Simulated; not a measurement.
# Co2Nd4, PBE: a self-consistent calculation at fixed positions

Program: an electronic-structure code (development build), plane waves with its own PAW datasets. The cell is a known structure type with other elements put in, then strained and with its atoms displaced. It was generated, and needn't be a real material.

## Input

Lengths are in Å, energies in eV and positions fractional. Keys for the starting density, mixing and convergence are left out.

```yaml
crystal:
  lattice:
    - [-3.702136, 3.490681, 3.054294]
    - [3.63768, -3.570419, 3.07164]
    - [3.808247, 3.676529, -3.144804]
  atoms:
    - { symbol: Co, position: [0.341435, 0.283375, 0.024988] }
    - { symbol: Co, position: [0.776159, 0.761788, 0.009337] }
    - { symbol: Nd, position: [0.658702, 0.162594, 0.898088] }
    - { symbol: Nd, position: [0.172268, 0.291245, 0.478575] }
    - { symbol: Nd, position: [0.327799, 0.737639, 0.180659] }
    - { symbol: Nd, position: [0.863369, 0.697819, 0.566245] }
kpoints:
  mp_grid: { grid: [4, 4, 4], shift: [0.0, 0.0, 0.0] }
magnetization:
  spin_polarized: false
scf:
  occupations: { method: fermi_dirac }
  lower_state_search: "off"
hamiltonian:
  pseudopotentials: { kind: paw }
  xc: pbe
basis:
  ecutwfc: 420
```

## Result

- Free energy: -39569.5857 eV per cell, -6594.9310 eV per atom (its zero depends on the PAW datasets)
- Energy extrapolated to zero smearing: -39568.4721 eV per cell
- Valence electrons: 90
- k-points at the start of the run: 36
- Spin: not polarised

Electrons near each atom are the smooth valence density's integral over a sphere (radii in Å: Co 1.39, Nd 1.40). The spheres may overlap, only waves up to 11 Å⁻¹ are summed, and the values aren't ionic charges.

| Atom | Electrons |
|---|---|
| Co 1 | 16.51 |
| Co 2 | 16.38 |
| Nd 3 | 11.64 |
| Nd 4 | 11.56 |
| Nd 5 | 11.60 |
| Nd 6 | 11.56 |

Long-wave Fourier components of the smooth valence density, as its integral over the cell times exp(-iG·r), in electrons:

| h k l | d, Å | Re | Im |
|---|---|---|---|
| 0 0 1 | 5.237 | 23.3 | -3.72 |
| 1 -1 0 | 5.089 | 23.2 | -3.37 |
| 1 0 -1 | 4.775 | -4.20 | 3.03 |
| 0 1 -1 | 4.714 | -0.23 | -4.58 |
| 0 1 0 | 4.683 | -3.34 | 1.50 |
| 1 0 0 | 4.598 | -4.58 | 0.54 |
| 1 -1 -1 | 3.721 | 0.41 | -2.93 |
| 1 -1 1 | 3.582 | 14.2 | -4.11 |
| 1 1 -1 | 3.062 | 1.38 | 18.2 |
| 1 0 -2 | 2.970 | 8.44 | 6.77 |
| 0 1 -2 | 2.919 | -16.9 | -11.9 |
| 0 1 1 | 2.897 | 8.63 | 1.43 |
| 2 -1 -1 | 2.888 | -18.6 | 4.71 |
| 1 -2 0 | 2.873 | -8.88 | 1.48 |

This state isn't known to be the ground state.
